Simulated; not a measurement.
# Ag3Fe3Ir6, a composed functional: a self-consistent calculation at fixed positions

Program: an electronic-structure code (development build), plane waves with its own PAW datasets. The cell is a known structure type with other elements put in, at an estimated volume. It was generated, and needn't be a real material.

## Input

Lengths are in Å, energies in eV and positions fractional. Keys for the starting density, mixing and convergence are left out.

```yaml
crystal:
  lattice:
    - [3.26533, 5.655715, 0.0]
    - [-3.26533, 5.655715, 0.0]
    - [0.0, 0.0, 4.889402]
  atoms:
    - { symbol: Ag, position: [0.0, 0.0, 0.0] }
    - { symbol: Fe, position: [0.5, 0.5, 0.5] }
    - { symbol: Fe, position: [0.0, 0.5, 0.5] }
    - { symbol: Fe, position: [0.5, 0.0, 0.5] }
    - { symbol: Ir, position: [0.1667, 0.6666, 0.75] }
    - { symbol: Ir, position: [0.1667, 0.1667, 0.75] }
    - { symbol: Ir, position: [0.6666, 0.1667, 0.75] }
    - { symbol: Ir, position: [0.8333, 0.3334, 0.25] }
    - { symbol: Ir, position: [0.3334, 0.8333, 0.25] }
    - { symbol: Ir, position: [0.8333, 0.8333, 0.25] }
    - { symbol: Ag, position: [0.3333, 0.3334, 0.25] }
    - { symbol: Ag, position: [0.6667, 0.6666, 0.75] }
kpoints:
  mp_grid: { grid: [3, 3, 4], shift: [0.0, 0.0, 0.0] }
magnetization:
  spin_polarized: false
scf:
  occupations: { method: fermi_dirac }
  lower_state_search: "off"
hamiltonian:
  pseudopotentials: { kind: paw }
  xc: { exchange: r2scan, correlation: pbe }
basis:
  ecutwfc: 500
```

## Result

- Free energy: -107922.0083 eV per cell, -8993.5007 eV per atom (its zero depends on the PAW datasets)
- Energy extrapolated to zero smearing: -107921.7070 eV per cell
- Valence electrons: 207
- k-points at the start of the run: 14
- Spin: not polarised

Electrons near each atom are the smooth valence density's integral over a sphere (radii in Å: Ag 1.40, Fe 1.40, Ir 1.40). The spheres may overlap, only waves up to 11 Å⁻¹ are summed, and the values aren't ionic charges.

| Atom | Electrons |
|---|---|
| Ag 1 | 20.09 |
| Fe 2 | 17.25 |
| Fe 3 | 17.25 |
| Fe 4 | 17.25 |
| Ir 5 | 16.24 |
| Ir 6 | 16.24 |
| Ir 7 | 16.24 |
| Ir 8 | 16.24 |
| Ir 9 | 16.24 |
| Ir 10 | 16.24 |
| Ag 11 | 18.46 |
| Ag 12 | 18.46 |

Long-wave Fourier components of the smooth valence density, as its integral over the cell times exp(-iG·r), in electrons:

| h k l | d, Å | Re | Im |
|---|---|---|---|
| 0 0 1 | 4.889 | -25.8 | 0.00 |
| 0 1 1 | 3.699 | 22.6 | 0.00 |
| 0 1 -1 | 3.699 | 31.2 | 0.00 |
| 1 1 1 | 3.699 | 31.2 | 0.00 |
| 1 1 -1 | 3.699 | 22.6 | 0.00 |
| 1 0 1 | 3.699 | 22.6 | 0.00 |
| 1 0 -1 | 3.699 | 31.2 | 0.00 |
| 1 2 0 | 3.265 | 6.47 | 0.00 |
| 1 -1 0 | 3.265 | 6.47 | 0.00 |
| 2 1 0 | 3.265 | 6.47 | 0.00 |
| 0 2 0 | 2.828 | 5.09 | 0.00 |
| 2 0 0 | 2.828 | 5.06 | 0.00 |
| 2 2 0 | 2.828 | 5.06 | 0.00 |
| 1 2 1 | 2.715 | 22.3 | 0.00 |

This state isn't known to be the ground state.
